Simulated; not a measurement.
# Ir3Zr3In3, r2SCAN: a self-consistent calculation at fixed positions

Program: an electronic-structure code (development build), plane waves with its own PAW datasets. The cell is a known structure type with other elements put in, then strained and with its atoms displaced. It was generated, and needn't be a real material.

## Input

Lengths are in Å, energies in eV and positions fractional. Keys for the starting density, mixing and convergence are left out.

```yaml
crystal:
  lattice:
    - [7.156343, -0.007853, -0.018631]
    - [-3.584972, 6.200081, 0.004962]
    - [-0.009318, -0.002514, 3.579708]
  atoms:
    - { symbol: Ir, position: [0.051202, 0.000825, 0.534246] }
    - { symbol: Zr, position: [0.635272, 0.016649, 0.457917] }
    - { symbol: Zr, position: [0.388732, 0.366321, 0.490715] }
    - { symbol: Zr, position: [0.992873, 0.584132, 0.440081] }
    - { symbol: In, position: [0.278193, 0.043419, 0.070134] }
    - { symbol: In, position: [0.788574, 0.71992, 0.995914] }
    - { symbol: In, position: [0.037969, 0.312595, 0.97695] }
    - { symbol: Ir, position: [0.33399, 0.685885, 0.975315] }
    - { symbol: Ir, position: [0.660607, 0.362844, 0.942793] }
kpoints:
  mp_grid: { grid: [3, 3, 5], shift: [0.0, 0.0, 0.0] }
magnetization:
  spin_polarized: false
scf:
  occupations: { method: fermi_dirac }
  lower_state_search: "off"
hamiltonian:
  pseudopotentials: { kind: paw }
  xc: r2scan
basis:
  ecutwfc: 500
```

## Result

- Free energy: -65265.8632 eV per cell, -7251.7626 eV per atom (its zero depends on the PAW datasets)
- Energy extrapolated to zero smearing: -65265.7742 eV per cell
- Valence electrons: 126
- k-points at the start of the run: 23
- Spin: not polarised

Electrons near each atom are the smooth valence density's integral over a sphere (radii in Å: Ir 1.40, Zr 1.40, In 1.40). The spheres may overlap, only waves up to 11 Å⁻¹ are summed, and the values aren't ionic charges.

| Atom | Electrons |
|---|---|
| Ir 1 | 16.70 |
| Zr 2 | 9.90 |
| Zr 3 | 10.43 |
| Zr 4 | 10.31 |
| In 5 | 12.46 |
| In 6 | 12.18 |
| In 7 | 12.01 |
| Ir 8 | 16.15 |
| Ir 9 | 16.59 |

Long-wave Fourier components of the smooth valence density, as its integral over the cell times exp(-iG·r), in electrons:

| h k l | d, Å | Re | Im |
|---|---|---|---|
| 1 -1 0 | 6.203 | 4.60 | -11.8 |
| 0 1 0 | 6.196 | -1.61 | -3.46 |
| 1 0 0 | 6.191 | 6.09 | -6.33 |
| 1 -2 0 | 3.581 | 17.4 | 0.60 |
| 0 0 1 | 3.580 | 15.7 | 1.30 |
| 2 -1 0 | 3.578 | 17.7 | -1.38 |
| 1 1 0 | 3.574 | 6.36 | -5.14 |
| 1 0 -1 | 3.106 | -5.87 | 0.57 |
| 1 -1 -1 | 3.106 | -7.41 | -3.03 |
| 2 -2 0 | 3.102 | -4.29 | -22.3 |
| 0 1 -1 | 3.102 | -17.0 | 6.92 |
| 0 2 0 | 3.098 | 3.89 | 0.77 |
| 0 1 1 | 3.098 | -13.0 | -0.77 |
| 2 0 0 | 3.096 | -2.20 | -3.26 |

This state isn't known to be the ground state.
